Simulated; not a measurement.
# B2Ir3Er, r2SCAN: a self-consistent calculation at fixed positions

Program: an electronic-structure code (development build), plane waves with its own PAW datasets. The cell matches entry 1510668 of the Crystallography Open Database, at 1.047 times its volume per atom.

## Input

Lengths are in Å, energies in eV and positions fractional. Keys for the starting density, mixing and convergence are left out.

```yaml
crystal:
  lattice:
    - [2.74640883, 4.76216831, 0.0]
    - [2.74640883, -4.76216831, 0.0]
    - [0.06594631, 0.0, -3.14836244]
  atoms:
    - { symbol: B, position: [0.333, 0.667, 0.0] }
    - { symbol: B, position: [0.667, 0.333, 0.0] }
    - { symbol: Ir, position: [0.5, 0.0, 0.5], spin: 1.0 }
    - { symbol: Ir, position: [0.0, 0.5, 0.5], spin: -1.0 }
    - { symbol: Ir, position: [0.5, 0.5, 0.5], spin: 1.0 }
    - { symbol: Er, position: [0.0, 0.0, 0.0], spin: -3.0 }
kpoints:
  mp_grid: { grid: [4, 4, 6], shift: [0.5, 0.5, 0.5] }
magnetization:
  spin_polarized: true
scf:
  occupations: { method: fermi_dirac }
hamiltonian:
  pseudopotentials: { kind: paw }
  xc: r2scan
basis:
  ecutwfc: 500
```

## Result

- Free energy: -48263.3639 eV per cell, -8043.8940 eV per atom (its zero depends on the PAW datasets)
- Energy extrapolated to zero smearing: -48263.3256 eV per cell
- Valence electrons: 79
- k-points at the start of the run: 48
- Spin: collinear
- Total spin moment of the cell: about -3.0 μB

Electrons near each atom are the smooth valence density's integral over a sphere (radii in Å: B 1.15, Ir 1.40, Er 1.40). The spheres may overlap, only waves up to 11 Å⁻¹ are summed, and the values aren't ionic charges. The spin moments are the program's own, from other spheres that don't overlap.

| Atom | Electrons | Spin moment, μB |
|---|---|---|
| B 1 | 3.08 | 0.00 |
| B 2 | 3.08 | 0.00 |
| Ir 3 | 16.31 | -0.01 |
| Ir 4 | 16.31 | -0.01 |
| Ir 5 | 16.30 | -0.01 |
| Er 6 | 19.83 | -2.92 |

Long-wave Fourier components of the smooth valence density, as its integral over the cell times exp(-iG·r), in electrons:

| h k l | d, Å | Re | Im |
|---|---|---|---|
| 1 -1 0 | 4.762 | 2.28 | 0.00 |
| 0 1 0 | 4.757 | 2.31 | 0.00 |
| 1 0 0 | 4.757 | 2.31 | 0.00 |
| 0 0 1 | 3.148 | -13.6 | 0.00 |
| 1 -2 0 | 2.748 | 6.50 | 0.00 |
| 2 -1 0 | 2.748 | 6.50 | 0.00 |
| 1 1 0 | 2.746 | 6.50 | 0.00 |
| 0 1 1 | 2.648 | 20.7 | 0.00 |
| 1 0 1 | 2.648 | 20.7 | 0.00 |
| 1 -1 1 | 2.626 | 20.6 | 0.00 |
| 1 -1 -1 | 2.626 | 20.6 | 0.00 |
| 0 1 -1 | 2.604 | 20.4 | 0.00 |
| 1 0 -1 | 2.604 | 20.4 | 0.00 |
| 2 -2 0 | 2.381 | 33.8 | 0.00 |

This state isn't known to be the ground state. An open f shell has many self-consistent states, and a run often ends in a higher one.
